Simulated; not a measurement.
# Tl2Os6Rb4, r2SCAN: a self-consistent calculation at fixed positions

Program: an electronic-structure code (development build), plane waves with its own PAW datasets. The cell is a known structure type with other elements put in, at an estimated volume. It was generated, and needn't be a real material.

## Input

Lengths are in Å, energies in eV and positions fractional. Keys for the starting density, mixing and convergence are left out.

```yaml
crystal:
  lattice:
    - [5.433801, 0.0, 0.0]
    - [0.0, 6.472441, 0.0]
    - [0.0, 0.0, 8.683655]
  atoms:
    - { symbol: Tl, position: [0.25, 0.5, 0.57444] }
    - { symbol: Tl, position: [0.75, 0.5, 0.42556] }
    - { symbol: Os, position: [0.25, 0.20949, 0.78478] }
    - { symbol: Os, position: [0.25, 0.79051, 0.78478] }
    - { symbol: Os, position: [0.75, 0.79051, 0.21522] }
    - { symbol: Os, position: [0.75, 0.20949, 0.21522] }
    - { symbol: Os, position: [0.0, 0.0, 0.0] }
    - { symbol: Os, position: [0.5, 0.0, 0.0] }
    - { symbol: Rb, position: [0.25, 0.0, 0.3741] }
    - { symbol: Rb, position: [0.75, 0.0, 0.6259] }
    - { symbol: Rb, position: [0.25, 0.5, 0.1328] }
    - { symbol: Rb, position: [0.75, 0.5, 0.8672] }
kpoints:
  mp_grid: { grid: [4, 3, 2], shift: [0.0, 0.5, 0.5] }
magnetization:
  spin_polarized: false
scf:
  occupations: { method: gaussian, width: 0.0666 }
  lower_state_search: "off"
hamiltonian:
  pseudopotentials: { kind: paw }
  xc: r2scan
basis:
  ecutwfc: 500
```

## Result

- Free energy: -104398.4384 eV per cell, -8699.8699 eV per atom (its zero depends on the PAW datasets)
- Energy extrapolated to zero smearing: -104398.3960 eV per cell
- Valence electrons: 158
- k-points at the start of the run: 6
- Spin: not polarised

Electrons near each atom are the smooth valence density's integral over a sphere (radii in Å: Tl 1.40, Os 1.40, Rb 1.40). The spheres may overlap, only waves up to 11 Å⁻¹ are summed, and the values aren't ionic charges.

| Atom | Electrons |
|---|---|
| Tl 1 | 11.53 |
| Tl 2 | 11.53 |
| Os 3 | 14.72 |
| Os 4 | 14.72 |
| Os 5 | 14.72 |
| Os 6 | 14.72 |
| Os 7 | 14.68 |
| Os 8 | 14.68 |
| Rb 9 | 7.54 |
| Rb 10 | 7.54 |
| Rb 11 | 7.54 |
| Rb 12 | 7.54 |

Long-wave Fourier components of the smooth valence density, as its integral over the cell times exp(-iG·r), in electrons:

| h k l | d, Å | Re | Im |
|---|---|---|---|
| 0 0 1 | 8.684 | 21.0 | 0.00 |
| 0 1 0 | 6.472 | 20.0 | 0.00 |
| 0 1 1 | 5.189 | 28.9 | 0.00 |
| 0 1 -1 | 5.189 | 28.9 | 0.00 |
| 1 0 1 | 4.606 | 39.3 | 0.00 |
| 1 0 -1 | 4.606 | -39.3 | 0.00 |
| 0 0 2 | 4.342 | -9.79 | 0.00 |
| 1 1 1 | 3.753 | 3.51 | 0.00 |
| 1 1 -1 | 3.753 | -3.51 | 0.00 |
| 1 -1 1 | 3.753 | 3.51 | 0.00 |
| 1 -1 -1 | 3.753 | -3.51 | 0.00 |
| 0 1 2 | 3.606 | 2.40 | 0.00 |
| 0 1 -2 | 3.606 | 2.40 | 0.00 |
| 1 0 2 | 3.392 | 4.43 | 0.00 |

This state isn't known to be the ground state.
